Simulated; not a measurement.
# Zn2SrSb2, ωPBEh: a self-consistent calculation at fixed positions

Program: an electronic-structure code (development build), plane waves with its own PAW datasets. The cell is strained, with displaced atoms. It was generated, and needn't be a real material.

## Input

Lengths are in Å, energies in eV and positions fractional. Keys for the starting density, mixing and convergence are left out.

```yaml
crystal:
  lattice:
    - [2.196609, 3.698641, -0.030395]
    - [-2.203617, 3.702687, -0.121894]
    - [0.156892, -0.150761, 7.493602]
  atoms:
    - { symbol: Zn, position: [0.375688, 0.298939, 0.631915] }
    - { symbol: Zn, position: [0.705967, 0.685161, 0.395827] }
    - { symbol: Sr, position: [0.991211, 0.037582, 0.010769] }
    - { symbol: Sb, position: [0.299402, 0.349546, 0.28389] }
    - { symbol: Sb, position: [0.695672, 0.626775, 0.723532] }
kpoints:
  mp_grid: { grid: [3, 3, 2], shift: [0, 0, 0] }
magnetization:
  spin_polarized: false
scf:
  occupations: { method: gaussian, width: 0.0296 }
hamiltonian:
  pseudopotentials: { kind: paw }
  xc: wpbeh
basis:
  ecutwfc: 420
```

## Result

The hybrid ran on the mesh above. Its free energy and density were then corrected to a 5×5×3 mesh, by adding the change that a PBE run showed between the two meshes.

- Free energy: -23156.9381 eV per cell, -4631.3876 eV per atom (its zero depends on the PAW datasets)
- Valence electrons: 64
- k-points at the start of the run: 10
- Spin: not polarised

Electrons near each atom are the smooth valence density's integral over a sphere (radii in Å: Zn 1.40, Sr 1.40, Sb 1.40). The spheres may overlap, only waves up to 11 Å⁻¹ are summed, and the values aren't ionic charges.

| Atom | Electrons |
|---|---|
| Zn 1 | 11.42 |
| Zn 2 | 11.47 |
| Sr 3 | 8.08 |
| Sb 4 | 13.43 |
| Sb 5 | 13.46 |

Long-wave Fourier components of the smooth valence density, as its integral over the cell times exp(-iG·r), in electrons:

| h k l | d, Å | Re | Im |
|---|---|---|---|
| 0 0 1 | 7.484 | -13.1 | 0.95 |
| 0 1 0 | 3.781 | -14.5 | -2.74 |
| 1 0 0 | 3.779 | -10.2 | 2.62 |
| 0 0 2 | 3.742 | -12.3 | -0.14 |
| 1 1 0 | 3.698 | -16.7 | 0.39 |
| 0 1 -1 | 3.454 | 15.9 | -0.14 |
| 1 0 1 | 3.394 | 4.23 | -5.72 |
| 1 1 -1 | 3.370 | 8.30 | -4.34 |
| 1 0 -1 | 3.353 | 20.8 | 2.01 |
| 0 1 1 | 3.300 | 8.52 | -2.76 |
| 1 1 1 | 3.263 | 21.7 | 0.26 |
| 0 1 -2 | 2.738 | 23.5 | 3.47 |
| 1 1 -2 | 2.686 | 3.63 | 2.02 |
| 1 0 2 | 2.679 | 1.41 | 5.38 |

This state isn't known to be the ground state.
